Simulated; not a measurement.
# N2F6H6Ga2, r2SCAN: a self-consistent calculation at fixed positions

Program: an electronic-structure code (development build), plane waves with its own PAW datasets. The cell is disordered. It was generated, and needn't be a real material.

## Input

Lengths are in Å, energies in eV and positions fractional. Keys for the starting density, mixing and convergence are left out.

```yaml
crystal:
  lattice:
    - [5.014367, 0.155279, 0.424947]
    - [-0.697041, 6.416547, 0.440095]
    - [-0.643442, -0.180665, 4.79819]
  atoms:
    - { symbol: "N", position: [0.433219, 0.908472, 0.835717] }
    - { symbol: "N", position: [0.577123, 0.152243, 0.51089] }
    - { symbol: F, position: [0.117089, 0.086884, 0.656779] }
    - { symbol: F, position: [0.581051, 0.603561, 0.482087] }
    - { symbol: F, position: [0.662301, 0.426232, 0.825604] }
    - { symbol: F, position: [0.938024, 0.351598, 0.481629] }
    - { symbol: H, position: [0.277416, 0.608947, 0.692328] }
    - { symbol: H, position: [0.969572, 0.640152, 0.475135] }
    - { symbol: H, position: [0.85539, 0.209187, 0.804355] }
    - { symbol: H, position: [0.361267, 0.671696, 0.091099] }
    - { symbol: Ga, position: [0.243993, 0.306872, 0.082967] }
    - { symbol: Ga, position: [0.925199, 0.766208, 0.948308] }
    - { symbol: H, position: [0.84658, 0.919414, 0.503411] }
    - { symbol: H, position: [0.789179, 0.103728, 0.191007] }
    - { symbol: F, position: [0.5625, 0.878601, 0.264848] }
    - { symbol: F, position: [0.186456, 0.869962, 0.393784] }
kpoints:
  mp_grid: { grid: [4, 3, 4], shift: [0.5, 0.5, 0.5] }
magnetization:
  spin_polarized: false
scf:
  occupations: { method: fermi_dirac }
  lower_state_search: "off"
hamiltonian:
  pseudopotentials: { kind: paw }
  xc: r2scan
basis:
  ecutwfc: 500
```

## Result

- Free energy: -13272.3553 eV per cell, -829.5222 eV per atom (its zero depends on the PAW datasets)
- Energy extrapolated to zero smearing: -13272.2535 eV per cell
- Valence electrons: 84
- k-points at the start of the run: 24
- Spin: not polarised

Electrons near each atom are the smooth valence density's integral over a sphere (radii in Å: N 1.02, F 0.96, H 0.66, Ga 1.40). The spheres may overlap, only waves up to 11 Å⁻¹ are summed, and the values aren't ionic charges.

| Atom | Electrons |
|---|---|
| N 1 | 4.13 |
| N 2 | 4.09 |
| F 3 | 6.60 |
| F 4 | 6.57 |
| F 5 | 6.59 |
| F 6 | 6.58 |
| H 7 | 0.36 |
| H 8 | 0.36 |
| H 9 | 0.36 |
| H 10 | 0.40 |
| Ga 11 | 11.37 |
| Ga 12 | 11.43 |
| H 13 | 0.34 |
| H 14 | 0.41 |
| F 15 | 6.57 |
| F 16 | 6.59 |

Long-wave Fourier components of the smooth valence density, as its integral over the cell times exp(-iG·r), in electrons:

| h k l | d, Å | Re | Im |
|---|---|---|---|
| 0 1 0 | 6.447 | 3.27 | 2.10 |
| 1 0 0 | 5.016 | 1.97 | -1.69 |
| 0 0 1 | 4.834 | -1.84 | 1.41 |
| 1 -1 0 | 4.098 | 9.16 | -7.01 |
| 0 1 1 | 3.947 | -0.83 | 0.52 |
| 1 1 0 | 3.833 | -5.95 | -10.2 |
| 0 1 -1 | 3.793 | -5.54 | 4.51 |
| 1 0 -1 | 3.566 | 9.98 | -8.22 |
| 1 0 1 | 3.402 | -2.77 | 0.96 |
| 1 -1 -1 | 3.231 | -0.68 | -6.59 |
| 0 2 0 | 3.224 | -10.5 | 16.7 |
| 1 -1 1 | 3.031 | 22.6 | -1.03 |
| 1 1 -1 | 3.020 | -16.7 | 9.45 |
| 1 1 1 | 2.987 | -9.51 | 27.3 |

This state isn't known to be the ground state.
